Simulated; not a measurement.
# Nb2Ir6, r2SCAN: a self-consistent calculation at fixed positions

Program: an electronic-structure code (development build), plane waves with its own PAW datasets. The cell is strained, with displaced atoms. It was generated, and needn't be a real material.

## Input

Lengths are in Å, energies in eV and positions fractional. Keys for the starting density, mixing and convergence are left out.

```yaml
crystal:
  lattice:
    - [7.835111, -0.084437, 0.015638]
    - [-0.042219, 3.839797, 0.026795]
    - [0.007819, 0.026795, 3.939137]
  atoms:
    - { symbol: Nb, position: [0.012186, 0.980843, 0.994675] }
    - { symbol: Nb, position: [0.490509, 0.994588, 0.968423] }
    - { symbol: Ir, position: [0.001561, 0.508425, 0.52416] }
    - { symbol: Ir, position: [0.508309, 0.511697, 0.484562] }
    - { symbol: Ir, position: [0.248824, 0.007806, 0.497419] }
    - { symbol: Ir, position: [0.751897, 0.019323, 0.49328] }
    - { symbol: Ir, position: [0.251296, 0.489292, 0.987932] }
    - { symbol: Ir, position: [0.752589, 0.504813, 0.017659] }
kpoints:
  mp_grid: { grid: [3, 5, 5], shift: [0.0, 0.0, 0.5] }
magnetization:
  spin_polarized: false
scf:
  occupations: { method: fermi_dirac, width: 0.0538 }
  lower_state_search: "off"
hamiltonian:
  pseudopotentials: { kind: paw }
  xc: r2scan
basis:
  ecutwfc: 500
```

## Result

- Free energy: -80824.4723 eV per cell, -10103.0590 eV per atom (its zero depends on the PAW datasets)
- Energy extrapolated to zero smearing: -80824.4575 eV per cell
- Valence electrons: 128
- k-points at the start of the run: 38
- Spin: not polarised

Electrons near each atom are the smooth valence density's integral over a sphere (radii in Å: Nb 1.40, Ir 1.40). The spheres may overlap, only waves up to 11 Å⁻¹ are summed, and the values aren't ionic charges.

| Atom | Electrons |
|---|---|
| Nb 1 | 11.57 |
| Nb 2 | 11.52 |
| Ir 3 | 16.27 |
| Ir 4 | 16.24 |
| Ir 5 | 16.29 |
| Ir 6 | 16.21 |
| Ir 7 | 16.30 |
| Ir 8 | 16.21 |

Long-wave Fourier components of the smooth valence density, as the integral over the cell of the density times exp(-iG·r), in electrons:

| h k l | d, Å | Re | Im |
|---|---|---|---|
| 1 0 0 | 7.834 | 0.44 | -0.91 |
| 0 0 1 | 3.939 | -7.42 | 1.56 |
| 2 0 0 | 3.917 | -7.56 | -1.10 |
| 0 1 0 | 3.839 | -7.36 | 0.36 |
| 1 0 1 | 3.525 | 2.71 | -0.05 |
| 1 0 -1 | 3.513 | -2.53 | -3.09 |
| 1 -1 0 | 3.477 | 0.28 | -2.06 |
| 1 1 0 | 3.418 | -0.20 | -1.17 |
| 2 0 1 | 2.783 | -6.23 | 4.10 |
| 2 -1 0 | 2.772 | -6.32 | -3.47 |
| 2 0 -1 | 2.772 | -5.92 | -1.53 |
| 0 1 1 | 2.768 | -6.31 | 1.74 |
| 0 1 -1 | 2.730 | -6.14 | 0.29 |
| 2 1 0 | 2.712 | -5.84 | 4.48 |

This state isn't known to be the ground state.
